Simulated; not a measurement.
# Na4Sn2Mg2, r2SCAN: a self-consistent calculation at fixed positions

Program: an electronic-structure code (development build), plane waves with its own PAW datasets. The cell is a crystal's, with a point defect. It was generated, and needn't be a real material.

## Input

Lengths are in Å, energies in eV and positions fractional. Keys for the starting density, mixing and convergence are left out.

```yaml
crystal:
  lattice:
    - [5.068432, 0.032096, -0.027448]
    - [-2.50642, 4.482893, 0.019063]
    - [-0.054884, 0.012327, 10.231034]
  atoms:
    - { symbol: Na, position: [0.331246, 0.674606, 0.581443] }
    - { symbol: Sn, position: [0.664208, 0.323641, 0.093143] }
    - { symbol: Na, position: [0.345858, 0.676753, 0.921193] }
    - { symbol: Na, position: [0.646285, 0.31474, 0.421172] }
    - { symbol: Mg, position: [0.995156, 0.009843, 0.259448] }
    - { symbol: Mg, position: [0.985458, 0.975788, 0.73845] }
    - { symbol: Na, position: [0.333338, 0.683722, 0.239117] }
    - { symbol: Sn, position: [0.643554, 0.336108, 0.748761] }
kpoints:
  mp_grid: { grid: [4, 4, 2], shift: [0.0, 0.5, 0.5] }
magnetization:
  spin_polarized: false
scf:
  occupations: { method: methfessel_paxton, width: 0.0105 }
  lower_state_search: "off"
hamiltonian:
  pseudopotentials: { kind: paw }
  xc: r2scan
basis:
  ecutwfc: 500
```

## Result

- Free energy: -21884.8077 eV per cell, -2735.6010 eV per atom (its zero depends on the PAW datasets)
- Energy extrapolated to zero smearing: -21884.8077 eV per cell
- Valence electrons: 84
- k-points at the start of the run: 16
- Spin: not polarised

Electrons near each atom are the smooth valence density's integral over a sphere (radii in Å: Na 1.40, Sn 1.40, Mg 1.40). The spheres may overlap, only waves up to 11 Å⁻¹ are summed, and the values aren't ionic charges.

| Atom | Electrons |
|---|---|
| Na 1 | 8.23 |
| Sn 2 | 12.12 |
| Na 3 | 8.20 |
| Na 4 | 8.25 |
| Mg 5 | 8.75 |
| Mg 6 | 8.78 |
| Na 7 | 8.35 |
| Sn 8 | 12.25 |

Long-wave Fourier components of the smooth valence density, as the integral over the cell of the density times exp(-iG·r), in electrons:

| h k l | d, Å | Re | Im |
|---|---|---|---|
| 0 0 1 | 10.231 | 2.80 | 1.50 |
| 0 0 2 | 5.115 | -19.1 | -5.65 |
| 0 1 0 | 4.499 | -6.86 | -4.60 |
| 1 0 0 | 4.439 | -12.1 | 5.24 |
| 1 -1 0 | 4.392 | -9.14 | -6.31 |
| 0 1 1 | 4.122 | -3.20 | -2.81 |
| 0 1 -1 | 4.114 | -1.63 | 0.69 |
| 1 0 -1 | 4.085 | -1.02 | 3.28 |
| 1 0 1 | 4.060 | -3.44 | 0.31 |
| 1 -1 -1 | 4.051 | -5.16 | -2.43 |
| 1 -1 1 | 4.021 | 0.52 | 1.14 |
| 0 0 3 | 3.410 | -0.16 | -4.25 |
| 0 1 2 | 3.382 | -14.5 | 2.60 |
| 0 1 -2 | 3.374 | -12.5 | -1.01 |

This state isn't known to be the ground state.
